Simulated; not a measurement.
# Si4CaBaO8, PBE: a self-consistent calculation at fixed positions

Program: an electronic-structure code (development build), plane waves with its own PAW datasets. The cell is a known structure type with other elements put in, then strained and with its atoms displaced. It was generated, and needn't be a real material.

## Input

Lengths are in Å, energies in eV and positions fractional. Keys for the starting density, mixing and convergence are left out.

```yaml
crystal:
  lattice:
    - [-0.043566, 0.022211, 5.033842]
    - [4.000705, -4.452897, 2.462272]
    - [3.95395, 4.371943, -2.531942]
  atoms:
    - { symbol: Si, position: [0.593962, 0.147016, 0.47462] }
    - { symbol: Si, position: [0.303027, 0.903153, 0.52928] }
    - { symbol: Si, position: [0.606222, 0.564172, 0.866478] }
    - { symbol: Si, position: [0.298862, 0.457887, 0.139742] }
    - { symbol: Ca, position: [0.904713, 0.495487, 0.485516] }
    - { symbol: Ba, position: [0.991895, 0.018257, 0.983955] }
    - { symbol: O, position: [0.258238, 0.13715, 0.452751] }
    - { symbol: O, position: [0.935844, 0.87674, 0.51938] }
    - { symbol: O, position: [0.300645, 0.501141, 0.876963] }
    - { symbol: O, position: [0.919382, 0.505553, 0.126478] }
    - { symbol: O, position: [0.370862, 0.675997, 0.339933] }
    - { symbol: O, position: [0.740586, 0.321824, 0.653186] }
    - { symbol: O, position: [0.598127, 0.167675, 0.187344] }
    - { symbol: O, position: [0.590211, 0.81789, 0.827763] }
kpoints:
  mp_grid: { grid: [4, 3, 3], shift: [0.5, 0.0, 0.5] }
magnetization:
  spin_polarized: false
scf:
  occupations: { method: fermi_dirac }
  lower_state_search: "off"
hamiltonian:
  pseudopotentials: { kind: paw }
  xc: pbe
basis:
  ecutwfc: 420
```

## Result

- Free energy: -14855.3712 eV per cell, -1061.0979 eV per atom (its zero depends on the PAW datasets)
- Energy extrapolated to zero smearing: -14855.2870 eV per cell
- Valence electrons: 84
- k-points at the start of the run: 18
- Spin: not polarised

Electrons near each atom are the smooth valence density's integral over a sphere (radii in Å: Si 1.40, Ca 1.40, Ba 1.40, O 0.95). The spheres may overlap, only waves up to 11 Å⁻¹ are summed, and the values aren't ionic charges.

| Atom | Electrons |
|---|---|
| Si 1 | 5.88 |
| Si 2 | 5.51 |
| Si 3 | 5.21 |
| Si 4 | 5.12 |
| Ca 5 | 8.63 |
| Ba 6 | 7.45 |
| O 7 | 5.98 |
| O 8 | 5.69 |
| O 9 | 5.80 |
| O 10 | 5.80 |
| O 11 | 5.91 |
| O 12 | 5.92 |
| O 13 | 5.69 |
| O 14 | 5.78 |

Long-wave Fourier components of the smooth valence density, as its integral over the cell times exp(-iG·r), in electrons:

| h k l | d, Å | Re | Im |
|---|---|---|---|
| 0 1 0 | 5.974 | -5.62 | -1.22 |
| 0 0 1 | 5.855 | -7.26 | -1.46 |
| 0 1 -1 | 4.423 | 1.43 | 0.38 |
| 1 0 0 | 4.391 | 1.99 | 4.64 |
| 1 1 -1 | 4.358 | 0.11 | 3.31 |
| 1 0 -1 | 4.287 | 1.59 | 0.72 |
| 1 1 0 | 4.220 | 1.91 | -1.01 |
| 0 1 1 | 3.976 | -5.49 | 1.72 |
| 1 -1 0 | 3.107 | -5.42 | -0.84 |
| 1 2 -1 | 3.059 | -5.42 | -4.27 |
| 1 1 -2 | 3.050 | -6.53 | -2.19 |
| 1 0 1 | 3.048 | -8.09 | -1.71 |
| 0 2 0 | 2.987 | 8.07 | -1.44 |
| 1 -1 -1 | 2.985 | 8.65 | 4.52 |

This state isn't known to be the ground state.
